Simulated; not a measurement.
# Mo2B4, PBEsol with spin-orbit coupling: a self-consistent calculation at fixed positions

Program: an electronic-structure code (development build), plane waves with its own PAW datasets. The cell matches entry 1510763 of the Crystallography Open Database, at 1.024 times its volume per atom.

## Input

Lengths are in Å, energies in eV and positions fractional. Keys for the starting density, mixing and convergence are left out.

```yaml
crystal:
  lattice:
    - [3.06264792, 0.0, 3.07877242]
    - [-1.53132396, 2.65232969, 0.0]
    - [3.06264792, 0.0, -3.07877242]
  atoms:
    - { symbol: Mo, position: [0.0, 0.0, 0.0], spin: 2, spin_axis: [0.70525, 0.0, -0.70896] }
    - { symbol: Mo, position: [0.5, 0.0, 0.5], spin: 2, spin_axis: [0.70525, 0.0, -0.70896] }
    - { symbol: B, position: [0.41665, 0.6667, 0.91665] }
    - { symbol: B, position: [0.91665, 0.6667, 0.41665] }
    - { symbol: B, position: [0.0833, 0.3333, 0.5833] }
    - { symbol: B, position: [0.5833, 0.3333, 0.0833] }
kpoints:
  mp_grid: { grid: [5, 7, 5], shift: [0.0, 0.0, 0.0] }
magnetization:
  noncollinear: true
  spin_orbit: true
scf:
  occupations: { method: fermi_dirac, width: 0.1264 }
hamiltonian:
  pseudopotentials: { kind: paw_fr }
  xc: pbesol
basis:
  ecutwfc: 420
```

## Result

- Free energy: -10409.8598 eV per cell, -1734.9766 eV per atom (its zero depends on the PAW datasets)
- Energy extrapolated to zero smearing: -10409.7925 eV per cell
- Valence electrons: 40
- k-points at the start of the run: 175
- Spin: spinor wavefunctions, with every site's spin moment under 0.01 μB

Electrons near each atom are the smooth valence density's integral over a sphere (radii in Å: Mo 1.40, B 1.15). The spheres may overlap, only waves up to 11 Å⁻¹ are summed, and the values aren't ionic charges.

| Atom | Electrons |
|---|---|
| Mo 1 | 13.26 |
| Mo 2 | 13.26 |
| B 3 | 3.56 |
| B 4 | 3.56 |
| B 5 | 3.56 |
| B 6 | 3.56 |

Long-wave Fourier components of the smooth valence density, as its integral over the cell times exp(-iG·r), in electrons:

| h k l | d, Å | Re | Im |
|---|---|---|---|
| 1 0 -1 | 3.079 | 10.1 | 0.00 |
| 1 0 1 | 2.652 | 11.1 | 0.00 |
| 1 -1 1 | 2.652 | 11.1 | 0.00 |
| 0 1 0 | 2.652 | 11.1 | 0.00 |
| 0 0 2 | 2.010 | 9.83 | 0.00 |
| 0 1 -2 | 2.010 | 9.83 | 0.00 |
| 2 0 0 | 2.010 | 9.83 | 0.00 |
| 2 -1 0 | 2.010 | 9.83 | 0.00 |
| 1 1 -1 | 2.010 | 9.83 | 0.00 |
| 1 -1 -1 | 2.010 | 9.83 | 0.00 |
| 2 0 -2 | 1.539 | 5.10 | 0.00 |
| 2 -1 2 | 1.531 | 4.89 | 0.00 |
| 1 1 1 | 1.531 | 4.88 | 0.00 |
| 1 -2 1 | 1.531 | 4.88 | 0.00 |

This state isn't known to be the ground state.
